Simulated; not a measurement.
# Os2As4, r2SCAN: a self-consistent calculation at fixed positions

Program: an electronic-structure code (development build), plane waves with its own PAW datasets. The cell matches entry 9009917 of the Crystallography Open Database, at 0.999 times its volume per atom.

## Input

Lengths are in Å, energies in eV and positions fractional. Keys for the starting density, mixing and convergence are left out.

```yaml
crystal:
  lattice:
    - [5.409184, 0.0, 0.0]
    - [0.0, 6.187351, 0.0]
    - [0.0, 0.0, 3.011411]
  atoms:
    - { symbol: Os, position: [0.0, 0.0, 0.0] }
    - { symbol: Os, position: [0.5, 0.5, 0.5] }
    - { symbol: As, position: [0.1701, 0.3671, 0.0] }
    - { symbol: As, position: [0.8299, 0.6329, 0.0] }
    - { symbol: As, position: [0.6701, 0.1329, 0.5] }
    - { symbol: As, position: [0.3299, 0.8671, 0.5] }
kpoints:
  mp_grid: { grid: [4, 3, 6], shift: [0.0, 0.0, 0.0] }
magnetization:
  spin_polarized: false
scf:
  occupations: { method: tetrahedron }
  lower_state_search: "off"
hamiltonian:
  pseudopotentials: { kind: paw }
  xc: r2scan
basis:
  ecutwfc: 500
```

## Result

- Free energy: -42255.2577 eV per cell, -7042.5429 eV per atom (its zero depends on the PAW datasets)
- Valence electrons: 92
- k-points at the start of the run: 24
- Spin: not polarised

Electrons near each atom are the smooth valence density's integral over a sphere (radii in Å: Os 1.40, As 1.40). The spheres may overlap, only waves up to 11 Å⁻¹ are summed, and the values aren't ionic charges.

| Atom | Electrons |
|---|---|
| Os 1 | 15.18 |
| Os 2 | 15.18 |
| As 3 | 14.41 |
| As 4 | 14.41 |
| As 5 | 14.41 |
| As 6 | 14.41 |

Long-wave Fourier components of the smooth valence density, as its integral over the cell times exp(-iG·r), in electrons:

| h k l | d, Å | Re | Im |
|---|---|---|---|
| 1 1 0 | 4.072 | 8.04 | 0.00 |
| 1 -1 0 | 4.072 | 8.04 | 0.00 |
| 0 2 0 | 3.094 | 14.6 | 0.00 |
| 0 1 1 | 2.708 | -8.76 | 0.00 |
| 0 1 -1 | 2.708 | -8.76 | 0.00 |
| 2 0 0 | 2.705 | -3.91 | 0.00 |
| 1 2 0 | 2.686 | 32.2 | 0.00 |
| 1 -2 0 | 2.686 | -32.2 | 0.00 |
| 1 0 1 | 2.631 | 33.5 | 0.00 |
| 1 0 -1 | 2.631 | 33.5 | 0.00 |
| 2 1 0 | 2.478 | -21.8 | 0.00 |
| 2 -1 0 | 2.478 | 21.8 | 0.00 |
| 1 1 1 | 2.421 | -22.2 | 0.00 |
| 1 1 -1 | 2.421 | -22.2 | 0.00 |

This state isn't known to be the ground state.
